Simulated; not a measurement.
# Ni2MnSn, r2SCAN: a self-consistent calculation at fixed positions

Program: an electronic-structure code (development build), plane waves with its own PAW datasets. The cell is a known structure type with other elements put in, then strained and with its atoms displaced. It was generated, and needn't be a real material.

## Input

Lengths are in Å, energies in eV and positions fractional. Keys for the starting density, mixing and convergence are left out.

```yaml
crystal:
  lattice:
    - [0.007815, 3.019835, 3.032132]
    - [2.978015, 0.023425, 3.016522]
    - [3.004473, 3.030683, -0.003033]
  atoms:
    - { symbol: Ni, position: [0.20866, 0.252347, 0.277508] }
    - { symbol: Ni, position: [0.758866, 0.740479, 0.7454] }
    - { symbol: Mn, position: [0.008775, 0.021752, 0.990572] }
    - { symbol: Sn, position: [0.491979, 0.492746, 0.502257] }
kpoints:
  mp_grid: { grid: [5, 5, 5], shift: [0.5, 0.0, 0.0] }
magnetization:
  spin_polarized: false
scf:
  occupations: { method: gaussian, width: 0.0698 }
  lower_state_search: "off"
hamiltonian:
  pseudopotentials: { kind: paw }
  xc: r2scan
basis:
  ecutwfc: 500
```

## Result

- Free energy: -21631.5939 eV per cell, -5407.8985 eV per atom (its zero depends on the PAW datasets)
- Energy extrapolated to zero smearing: -21631.5796 eV per cell
- Valence electrons: 65
- k-points at the start of the run: 63
- Spin: not polarised

Electrons near each atom are the smooth valence density's integral over a sphere (radii in Å: Ni 1.38, Mn 1.40, Sn 1.40). The spheres may overlap, only waves up to 11 Å⁻¹ are summed, and the values aren't ionic charges.

| Atom | Electrons |
|---|---|
| Ni 1 | 17.86 |
| Ni 2 | 17.85 |
| Mn 3 | 14.54 |
| Sn 4 | 12.58 |

Long-wave Fourier components of the smooth valence density, as its integral over the cell times exp(-iG·r), in electrons:

| h k l | d, Å | Re | Im |
|---|---|---|---|
| 0 0 1 | 3.490 | -0.80 | 1.02 |
| 1 1 1 | 3.485 | 1.51 | -2.29 |
| 1 0 0 | 3.473 | 6.72 | -0.62 |
| 0 1 0 | 3.449 | 0.98 | -1.98 |
| 1 1 0 | 3.026 | -8.58 | -4.64 |
| 1 0 1 | 3.013 | -8.71 | -0.49 |
| 0 1 1 | 2.987 | -8.51 | 0.79 |
| 2 1 1 | 2.140 | 35.0 | 2.62 |
| 1 1 2 | 2.134 | 35.6 | -0.63 |
| 1 0 -1 | 2.132 | 34.5 | 3.16 |
| 0 1 -1 | 2.131 | 35.4 | 0.87 |
| 1 2 1 | 2.119 | 35.1 | 0.26 |
| 1 -1 0 | 2.109 | 34.8 | 2.37 |
| 2 1 0 | 1.825 | -3.18 | -3.54 |

This state isn't known to be the ground state.
